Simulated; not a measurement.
# BaF6Cr, LDA +U with spin-orbit coupling: a self-consistent calculation at fixed positions

Program: an electronic-structure code (development build), plane waves with its own PAW datasets. The cell is strained, with displaced atoms. It was generated, and needn't be a real material.

## Input

Lengths are in Å, energies in eV and positions fractional. Keys for the starting density, mixing and convergence are left out.

```yaml
crystal:
  lattice:
    - [3.62935, 2.095796, 2.358102]
    - [-3.630334, 2.094635, 2.36065]
    - [-0.001498, -4.219602, 2.385315]
  atoms:
    - { symbol: Ba, position: [0.485899, 0.499779, 0.500495] }
    - { symbol: F, position: [0.285933, 0.89814, 0.262309] }
    - { symbol: F, position: [0.25692, 0.271307, 0.902904] }
    - { symbol: F, position: [0.875972, 0.243178, 0.238788] }
    - { symbol: F, position: [0.729369, 0.083598, 0.731665] }
    - { symbol: F, position: [0.086194, 0.702467, 0.728884] }
    - { symbol: F, position: [0.732525, 0.701842, 0.076269] }
    - { symbol: Cr, position: [0.003103, 0.010538, 0.020293], spin: 3, spin_axis: [-0.00031, -0.87053, 0.49211] }
kpoints:
  mp_grid: { grid: [4, 4, 4], shift: [0.5, 0.5, 0.0] }
magnetization:
  noncollinear: true
  spin_orbit: true
scf:
  occupations: { method: fermi_dirac, width: 0.0242 }
hamiltonian:
  pseudopotentials: { kind: paw_fr }
  xc: lda
  hubbard:
    projectors: all-electron-ortho-atomic
    sites: [{ species: Cr, l: d, u_eff: 6.82 }]
basis:
  ecutwfc: 420
```

## Result

- Free energy: -13871.7111 eV per cell, -1733.9639 eV per atom (its zero depends on the PAW datasets)
- Energy extrapolated to zero smearing: -13871.7111 eV per cell
- Valence electrons: 66
- k-points at the start of the run: 64
- Spin: spinor wavefunctions
- Total spin moment of the cell: about (-1.1, -0.6, 1.6) μB

Electrons near each atom are the smooth valence density's integral over a sphere (radii in Å: Ba 1.40, F 0.96, Cr 1.40). The spheres may overlap, only waves up to 11 Å⁻¹ are summed, and the values aren't ionic charges. The spin moments are the program's own, under a smooth weight round each atom that overlaps its neighbours', so an atom can show some of a neighbour's spin and they needn't add up to the total.

| Atom | Electrons | Spin moment (x, y, z), μB |
|---|---|---|
| Ba 1 | 7.32 | 0.00, 0.00, 0.00 |
| F 2 | 6.70 | -0.07, -0.04, 0.10 |
| F 3 | 6.70 | -0.07, -0.04, 0.10 |
| F 4 | 6.76 | -0.12, -0.06, 0.17 |
| F 5 | 6.69 | -0.06, -0.03, 0.08 |
| F 6 | 6.67 | -0.02, -0.01, 0.03 |
| F 7 | 6.68 | -0.05, -0.03, 0.07 |
| Cr 8 | 15.04 | -1.03, -0.54, 1.55 |

Eigenvalues of the Hubbard occupation matrices (spin and orbital together):

- Cr 8 3d: 0.11 0.14 0.15 0.26 0.28 0.29 0.37 0.38 0.97 0.98

Long-wave Fourier components of the smooth valence density, as its integral over the cell times exp(-iG·r), in electrons:

| h k l | d, Å | Re | Im |
|---|---|---|---|
| 0 0 1 | 4.739 | 14.3 | -0.64 |
| 0 1 0 | 4.702 | 11.4 | -0.54 |
| 1 0 0 | 4.700 | 11.9 | 0.51 |
| 1 0 -1 | 3.642 | 11.9 | 0.76 |
| 0 1 -1 | 3.641 | 10.7 | 1.01 |
| 1 -1 0 | 3.630 | 9.80 | 1.52 |
| 0 1 1 | 3.100 | 10.8 | -3.82 |
| 1 0 1 | 3.098 | 13.3 | 1.27 |
| 1 1 0 | 3.085 | 11.9 | -0.01 |
| 1 -1 -1 | 2.883 | 16.4 | 0.28 |
| 1 -1 1 | 2.881 | 14.6 | 0.08 |
| 1 1 -1 | 2.876 | 16.7 | 1.24 |
| 0 0 2 | 2.369 | -4.63 | -3.63 |
| 1 1 1 | 2.368 | -19.9 | -6.81 |

This state isn't known to be the ground state.
